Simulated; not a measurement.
# Cu4BrAuF2, r2SCAN: a self-consistent calculation at fixed positions

Program: an electronic-structure code (development build), plane waves with its own PAW datasets. The cell is a crystal's, with a point defect. It was generated, and needn't be a real material.

## Input

Lengths are in Å, energies in eV and positions fractional. Keys for the starting density, mixing and convergence are left out.

```yaml
crystal:
  lattice:
    - [3.639007, 0.054977, -0.01821]
    - [0.054977, 3.628466, 0.037389]
    - [-0.039859, 0.081839, 8.371104]
  atoms:
    - { symbol: Cu, position: [0.242438, 0.260346, 0.209433] }
    - { symbol: Cu, position: [0.698039, 0.75429, 0.841148] }
    - { symbol: Br, position: [0.258904, 0.294105, 0.647544] }
    - { symbol: Au, position: [0.71944, 0.71288, 0.344605] }
    - { symbol: Cu, position: [0.194739, 0.782293, 0.012411] }
    - { symbol: Cu, position: [0.720475, 0.281876, 0.986502] }
    - { symbol: F, position: [0.272716, 0.766615, 0.508784] }
    - { symbol: F, position: [0.728168, 0.282928, 0.5159] }
kpoints:
  mp_grid: { grid: [5, 5, 2], shift: [0.0, 0.0, 0.5] }
magnetization:
  spin_polarized: false
scf:
  occupations: { method: gaussian, width: 0.0555 }
  lower_state_search: "off"
hamiltonian:
  pseudopotentials: { kind: paw }
  xc: r2scan
total_charge: 2
basis:
  ecutwfc: 500
```

## Result

- Free energy: -44115.0220 eV per cell, -5514.3778 eV per atom (its zero depends on the PAW datasets)
- Energy extrapolated to zero smearing: -44115.0195 eV per cell
- Valence electrons: 114
- k-points at the start of the run: 25
- Spin: not polarised

Electrons near each atom are the smooth valence density's integral over a sphere (radii in Å: Cu 1.40, Br 1.40, Au 1.40, F 0.96). The spheres may overlap, only waves up to 11 Å⁻¹ are summed, and the values aren't ionic charges.

| Atom | Electrons |
|---|---|
| Cu 1 | 18.19 |
| Cu 2 | 18.55 |
| Br 3 | 5.81 |
| Au 4 | 17.57 |
| Cu 5 | 18.46 |
| Cu 6 | 18.65 |
| F 7 | 6.66 |
| F 8 | 6.69 |

Long-wave Fourier components of the smooth valence density, as its integral over the cell times exp(-iG·r), in electrons:

| h k l | d, Å | Re | Im |
|---|---|---|---|
| 0 0 1 | 8.370 | 23.8 | -10.9 |
| 0 0 2 | 4.185 | 16.7 | 14.7 |
| 1 0 0 | 3.638 | -6.22 | 9.50 |
| 0 1 0 | 3.627 | -5.24 | 9.78 |
| 0 1 1 | 3.353 | -9.26 | 1.68 |
| 1 0 -1 | 3.349 | 19.3 | 3.23 |
| 1 0 1 | 3.324 | -13.5 | -4.10 |
| 0 1 -1 | 3.303 | 14.6 | -3.25 |
| 0 0 3 | 2.790 | 6.38 | 13.6 |
| 0 1 2 | 2.769 | -26.0 | 1.57 |
| 1 0 -2 | 2.759 | 37.7 | 11.1 |
| 1 0 2 | 2.732 | -31.6 | -3.22 |
| 0 1 -2 | 2.713 | 28.4 | 5.02 |
| 1 1 0 | 2.608 | -0.89 | -7.13 |

This state isn't known to be the ground state.
